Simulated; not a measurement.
# ScCd, r2SCAN: a self-consistent calculation at fixed positions

Program: an electronic-structure code (development build), plane waves with its own PAW datasets. The cell is a known structure type with other elements put in, at an estimated volume. It was generated, and needn't be a real material.

## Input

Lengths are in Å, energies in eV and positions fractional. Keys for the starting density, mixing and convergence are left out.

```yaml
crystal:
  lattice:
    - [3.36046, 0.0, 0.0]
    - [0.0, 3.36046, 0.0]
    - [0.0, 0.0, 3.36046]
  atoms:
    - { symbol: Sc, position: [0.0, 0.0, 0.0] }
    - { symbol: Cd, position: [0.5, 0.5, 0.5] }
kpoints:
  mp_grid: { grid: [5, 5, 5], shift: [0.5, 0.5, 0.5] }
magnetization:
  spin_polarized: false
scf:
  occupations: { method: fermi_dirac }
  lower_state_search: "off"
hamiltonian:
  pseudopotentials: { kind: paw }
  xc: r2scan
basis:
  ecutwfc: 500
```

## Result

- Free energy: -10409.2453 eV per cell, -5204.6226 eV per atom (its zero depends on the PAW datasets)
- Energy extrapolated to zero smearing: -10409.2236 eV per cell
- Valence electrons: 31
- k-points at the start of the run: 10
- Spin: not polarised

Electrons near each atom are the smooth valence density's integral over a sphere (radii in Å: Sc 1.40, Cd 1.40). The spheres may overlap, only waves up to 11 Å⁻¹ are summed, and the values aren't ionic charges.

| Atom | Electrons |
|---|---|
| Sc 1 | 9.57 |
| Cd 2 | 19.07 |

Long-wave Fourier components of the smooth valence density, as its integral over the cell times exp(-iG·r), in electrons:

| h k l | d, Å | Re | Im |
|---|---|---|---|
| 0 0 1 | 3.361 | -7.61 | 0.00 |
| 0 1 0 | 3.361 | -7.61 | 0.00 |
| 1 0 0 | 3.361 | -7.61 | 0.00 |
| 0 1 1 | 2.376 | 16.1 | 0.00 |
| 0 1 -1 | 2.376 | 16.1 | 0.00 |
| 1 0 1 | 2.376 | 16.1 | 0.00 |
| 1 0 -1 | 2.376 | 16.1 | 0.00 |
| 1 1 0 | 2.376 | 16.1 | 0.00 |
| 1 -1 0 | 2.376 | 16.1 | 0.00 |
| 1 1 1 | 1.940 | -4.81 | 0.00 |
| 1 1 -1 | 1.940 | -4.81 | 0.00 |
| 1 -1 1 | 1.940 | -4.81 | 0.00 |
| 1 -1 -1 | 1.940 | -4.81 | 0.00 |
| 0 0 2 | 1.680 | 10.2 | 0.00 |

This state isn't known to be the ground state.
